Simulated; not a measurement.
# Sn4Rh2, a composed functional: a self-consistent calculation at fixed positions

Program: an electronic-structure code (development build), plane waves with its own PAW datasets. The cell is disordered. It was generated, and needn't be a real material.

## Input

Lengths are in Å, energies in eV and positions fractional. Keys for the starting density, mixing and convergence are left out.

```yaml
crystal:
  lattice:
    - [5.460386, -0.135649, 0.14652]
    - [-0.433596, 4.16464, 1.464963]
    - [1.564173, -3.691419, 4.466549]
  atoms:
    - { symbol: Sn, position: [0.160645, 0.764775, 0.796312] }
    - { symbol: Sn, position: [0.87814, 0.225284, 0.629065] }
    - { symbol: Sn, position: [0.645862, 0.629305, 0.502714] }
    - { symbol: Sn, position: [0.019422, 0.375858, 0.077906] }
    - { symbol: Rh, position: [0.304059, 0.861434, 0.340172] }
    - { symbol: Rh, position: [0.513029, 0.248833, 0.060964] }
kpoints:
  mp_grid: { grid: [4, 4, 4], shift: [0.0, 0.5, 0.5] }
magnetization:
  spin_polarized: false
scf:
  occupations: { method: fermi_dirac }
  lower_state_search: "off"
hamiltonian:
  pseudopotentials: { kind: paw }
  xc: { exchange: pbe, correlation: lyp }
basis:
  ecutwfc: 420
```

## Result

- Free energy: -36878.7853 eV per cell, -6146.4642 eV per atom (its zero depends on the PAW datasets)
- Energy extrapolated to zero smearing: -36878.7112 eV per cell
- Valence electrons: 90
- k-points at the start of the run: 32
- Spin: not polarised

Electrons near each atom are the smooth valence density's integral over a sphere (radii in Å: Sn 1.40, Rh 1.40). The spheres may overlap, only waves up to 11 Å⁻¹ are summed, and the values aren't ionic charges.

| Atom | Electrons |
|---|---|
| Sn 1 | 12.51 |
| Sn 2 | 12.51 |
| Sn 3 | 12.50 |
| Sn 4 | 12.52 |
| Rh 5 | 16.17 |
| Rh 6 | 16.18 |

Long-wave Fourier components of the smooth valence density, as the integral over the cell of the density times exp(-iG·r), in electrons:

| h k l | d, Å | Re | Im |
|---|---|---|---|
| 0 0 1 | 5.389 | -0.27 | -3.68 |
| 1 0 0 | 5.220 | -0.70 | -6.59 |
| 1 0 1 | 4.404 | -6.07 | 5.60 |
| 0 1 0 | 4.143 | -3.14 | -2.79 |
| 0 1 -1 | 4.013 | -2.39 | -19.4 |
| 1 -1 1 | 3.568 | -12.5 | -6.46 |
| 1 0 -1 | 3.320 | 8.17 | -20.0 |
| 1 -1 0 | 3.257 | -20.4 | -7.72 |
| 1 1 0 | 3.234 | 13.1 | -13.7 |
| 1 1 -1 | 2.898 | -2.95 | 12.9 |
| 0 1 1 | 2.849 | -5.37 | -18.3 |
| 1 -1 2 | 2.756 | 23.3 | -2.76 |
| 0 1 -2 | 2.723 | 17.9 | -23.1 |
| 1 0 2 | 2.719 | 7.45 | 9.57 |

This state isn't known to be the ground state.
